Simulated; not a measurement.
# CrRb2F5, r2SCAN: a self-consistent calculation at fixed positions

Program: an electronic-structure code (development build), plane waves with its own PAW datasets. The cell is a crystal's, with a point defect. It was generated, and needn't be a real material. It carries a charge of -2 e.

## Input

Lengths are in Å, energies in eV and positions fractional. Keys for the starting density, mixing and convergence are left out.

```yaml
crystal:
  lattice:
    - [0.004052, 4.349449, 4.352484]
    - [4.341657, 0.011092, 4.345444]
    - [4.348489, 4.34924, 0.00426]
  atoms:
    - { symbol: Cr, position: [0.961174, 0.034443, 0.979867] }
    - { symbol: Rb, position: [0.240892, 0.274563, 0.229024] }
    - { symbol: Rb, position: [0.701657, 0.751078, 0.763781] }
    - { symbol: F, position: [0.755264, 0.191612, 0.219469] }
    - { symbol: F, position: [0.219628, 0.792351, 0.146448] }
    - { symbol: F, position: [0.166816, 0.792161, 0.792147] }
    - { symbol: F, position: [0.794371, 0.201334, 0.791947] }
    - { symbol: F, position: [0.219423, 0.191924, 0.796776] }
kpoints:
  mp_grid: { grid: [4, 4, 4], shift: [0.5, 0.5, 0.5] }
magnetization:
  spin_polarized: false
scf:
  occupations: { method: fermi_dirac, width: 0.0918 }
  lower_state_search: "off"
hamiltonian:
  pseudopotentials: { kind: paw }
  xc: r2scan
total_charge: -2
basis:
  ecutwfc: 500
```

## Result

- Free energy: -13979.5045 eV per cell, -1747.4381 eV per atom (its zero depends on the PAW datasets)
- Energy extrapolated to zero smearing: -13979.3712 eV per cell
- Valence electrons: 69
- k-points at the start of the run: 32
- Spin: not polarised

Electrons near each atom are the smooth valence density's integral over a sphere (radii in Å: Cr 1.40, Rb 1.40, F 0.96). The spheres may overlap, only waves up to 11 Å⁻¹ are summed, and the values aren't ionic charges.

| Atom | Electrons |
|---|---|
| Cr 1 | 16.52 |
| Rb 2 | 7.51 |
| Rb 3 | 7.52 |
| F 4 | 6.84 |
| F 5 | 6.81 |
| F 6 | 6.79 |
| F 7 | 7.01 |
| F 8 | 6.80 |

Long-wave Fourier components of the smooth valence density, as the integral over the cell of the density times exp(-iG·r), in electrons:

| h k l | d, Å | Re | Im |
|---|---|---|---|
| 1 1 1 | 5.024 | 22.8 | -2.45 |
| 1 0 0 | 5.018 | 17.6 | -3.02 |
| 0 0 1 | 5.018 | 23.6 | 8.45 |
| 0 1 0 | 5.007 | 20.6 | -7.84 |
| 1 1 0 | 4.347 | 18.8 | -0.81 |
| 1 0 1 | 4.344 | 8.35 | 2.19 |
| 0 1 1 | 4.343 | 7.35 | 2.64 |
| 2 1 1 | 3.077 | 12.6 | 8.07 |
| 1 1 2 | 3.075 | 6.98 | -1.12 |
| 1 0 -1 | 3.073 | 13.8 | -5.50 |
| 1 2 1 | 3.071 | 15.2 | -4.26 |
| 0 1 -1 | 3.069 | 15.8 | -5.04 |
| 1 -1 0 | 3.067 | 3.63 | 4.28 |
| 2 1 2 | 2.623 | 0.96 | -2.72 |

This state isn't known to be the ground state. Spin polarisation was switched off, and a magnetic state may lie much lower.
